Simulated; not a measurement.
# Bi2O6Al2, a composed functional: a self-consistent calculation at fixed positions

Program: an electronic-structure code (development build), plane waves with its own PAW datasets. The cell is strained, with displaced atoms. It was generated, and needn't be a real material.

## Input

Lengths are in Å, energies in eV and positions fractional. Keys for the starting density, mixing and convergence are left out.

```yaml
crystal:
  lattice:
    - [2.730783, 4.765218, -0.073206]
    - [-2.621383, 4.702056, -0.03739]
    - [-0.066213, -3.208789, 4.453502]
  atoms:
    - { symbol: Bi, position: [0.997052, 0.025701, 0.988947] }
    - { symbol: Bi, position: [0.501263, 0.516037, 0.516524] }
    - { symbol: O, position: [0.510774, 0.449161, 0.878863] }
    - { symbol: O, position: [0.970412, 0.434069, 0.841653] }
    - { symbol: O, position: [0.425265, 0.911407, 0.880192] }
    - { symbol: O, position: [0.44908, 0.944078, 0.399082] }
    - { symbol: O, position: [0.912864, 0.997849, 0.342719] }
    - { symbol: O, position: [0.978087, 0.44073, 0.33527] }
    - { symbol: Al, position: [0.224734, 0.197539, 0.619639] }
    - { symbol: Al, position: [0.742773, 0.692233, 0.171485] }
kpoints:
  mp_grid: { grid: [2, 3, 2], shift: [0, 0, 0] }
magnetization:
  spin_polarized: false
scf:
  occupations: { method: fermi_dirac }
hamiltonian:
  pseudopotentials: { kind: paw }
  xc:
    exchange: pbe
    correlation: pbe
    exx: { coeff: 0.176, omega: 0.137 }
basis:
  ecutwfc: 420
```

## Result

The hybrid ran on the mesh above. Its free energy and density were then corrected to a 4×4×4 mesh, by adding the change that a PBE run showed between the two meshes.

- Free energy: -29280.8980 eV per cell, -2928.0898 eV per atom (its zero depends on the PAW datasets)
- Valence electrons: 72
- k-points at the start of the run: 8
- Spin: not polarised

Electrons near each atom are the smooth valence density's integral over a sphere (radii in Å: Bi 1.40, O 0.95, Al 1.40). The spheres may overlap, only waves up to 11 Å⁻¹ are summed, and the values aren't ionic charges.

| Atom | Electrons |
|---|---|
| Bi 1 | 12.77 |
| Bi 2 | 12.87 |
| O 3 | 5.84 |
| O 4 | 5.78 |
| O 5 | 5.81 |
| O 6 | 5.84 |
| O 7 | 5.79 |
| O 8 | 5.98 |
| Al 9 | 3.76 |
| Al 10 | 4.54 |

Long-wave Fourier components of the smooth valence density, as its integral over the cell times exp(-iG·r), in electrons:

| h k l | d, Å | Re | Im |
|---|---|---|---|
| 1 1 -1 | 4.489 | -0.35 | -4.49 |
| 0 0 1 | 4.415 | 0.43 | 1.15 |
| 1 0 0 | 4.401 | 0.07 | 1.07 |
| 0 1 0 | 4.356 | -0.17 | -1.68 |
| 1 0 -1 | 3.878 | 9.95 | 7.53 |
| 1 1 0 | 3.808 | 11.4 | -12.1 |
| 0 1 -1 | 3.785 | 9.51 | 4.85 |
| 2 1 -1 | 2.745 | 5.80 | 1.01 |
| 1 1 -2 | 2.744 | 8.01 | 2.70 |
| 1 2 -1 | 2.690 | 6.99 | -1.40 |
| 0 1 1 | 2.690 | 8.46 | -8.06 |
| 1 0 1 | 2.679 | 11.7 | -7.03 |
| 1 -1 0 | 2.675 | 5.04 | 4.66 |
| 2 1 -2 | 2.360 | 6.90 | 5.02 |

This state isn't known to be the ground state.
